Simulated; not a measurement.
# Mg3Ga3As3, r2SCAN: a self-consistent calculation at fixed positions

Program: an electronic-structure code (development build), plane waves with its own PAW datasets. The cell is a known structure type with other elements put in, at an estimated volume. It was generated, and needn't be a real material.

## Input

Lengths are in Å, energies in eV and positions fractional. Keys for the starting density, mixing and convergence are left out.

```yaml
crystal:
  lattice:
    - [3.470892, 6.011758, 0.0]
    - [-3.470892, 6.011758, 0.0]
    - [0.0, 0.0, 4.211562]
  atoms:
    - { symbol: Mg, position: [0.2444, 0.7556, 0.5] }
    - { symbol: Mg, position: [0.7556, 0.0, 0.5] }
    - { symbol: Mg, position: [0.0, 0.2444, 0.5] }
    - { symbol: Ga, position: [0.0, 0.0, 0.0] }
    - { symbol: Ga, position: [0.3333, 0.3334, 0.5] }
    - { symbol: Ga, position: [0.6667, 0.6666, 0.5] }
    - { symbol: As, position: [0.57582, 0.42418, 0.0] }
    - { symbol: As, position: [0.42418, 0.0, 0.0] }
    - { symbol: As, position: [0.0, 0.57582, 0.0] }
kpoints:
  mp_grid: { grid: [3, 3, 4], shift: [0.0, 0.0, 0.5] }
magnetization:
  spin_polarized: false
scf:
  occupations: { method: fermi_dirac, width: 0.0318 }
  lower_state_search: "off"
hamiltonian:
  pseudopotentials: { kind: paw }
  xc: r2scan
basis:
  ecutwfc: 500
```

## Result

- Free energy: -31742.5533 eV per cell, -3526.9504 eV per atom (its zero depends on the PAW datasets)
- Energy extrapolated to zero smearing: -31742.5416 eV per cell
- Valence electrons: 114
- k-points at the start of the run: 8
- Spin: not polarised

Electrons near each atom are the smooth valence density's integral over a sphere (radii in Å: Mg 1.40, Ga 1.40, As 1.40). The spheres may overlap, only waves up to 11 Å⁻¹ are summed, and the values aren't ionic charges.

| Atom | Electrons |
|---|---|
| Mg 1 | 9.01 |
| Mg 2 | 9.01 |
| Mg 3 | 9.01 |
| Ga 4 | 12.11 |
| Ga 5 | 11.92 |
| Ga 6 | 11.92 |
| As 7 | 13.77 |
| As 8 | 13.77 |
| As 9 | 13.77 |

Long-wave Fourier components of the smooth valence density, as its integral over the cell times exp(-iG·r), in electrons:

| h k l | d, Å | Re | Im |
|---|---|---|---|
| 0 1 0 | 6.012 | -0.86 | 0.00 |
| 1 0 0 | 6.012 | -0.84 | 0.00 |
| 1 1 0 | 6.012 | -0.84 | 0.00 |
| 0 0 1 | 4.212 | 1.26 | 0.00 |
| 1 2 0 | 3.471 | 9.38 | -4.54 |
| 1 -1 0 | 3.471 | 9.38 | -4.54 |
| 2 1 0 | 3.471 | 9.38 | 4.54 |
| 0 1 1 | 3.449 | 3.00 | 0.00 |
| 0 1 -1 | 3.449 | 3.00 | 0.00 |
| 1 0 1 | 3.449 | 2.98 | 0.00 |
| 1 0 -1 | 3.449 | 2.98 | 0.00 |
| 1 1 1 | 3.449 | 2.98 | 0.00 |
| 1 1 -1 | 3.449 | 2.98 | 0.00 |
| 0 2 0 | 3.006 | 14.9 | 0.00 |

This state isn't known to be the ground state.
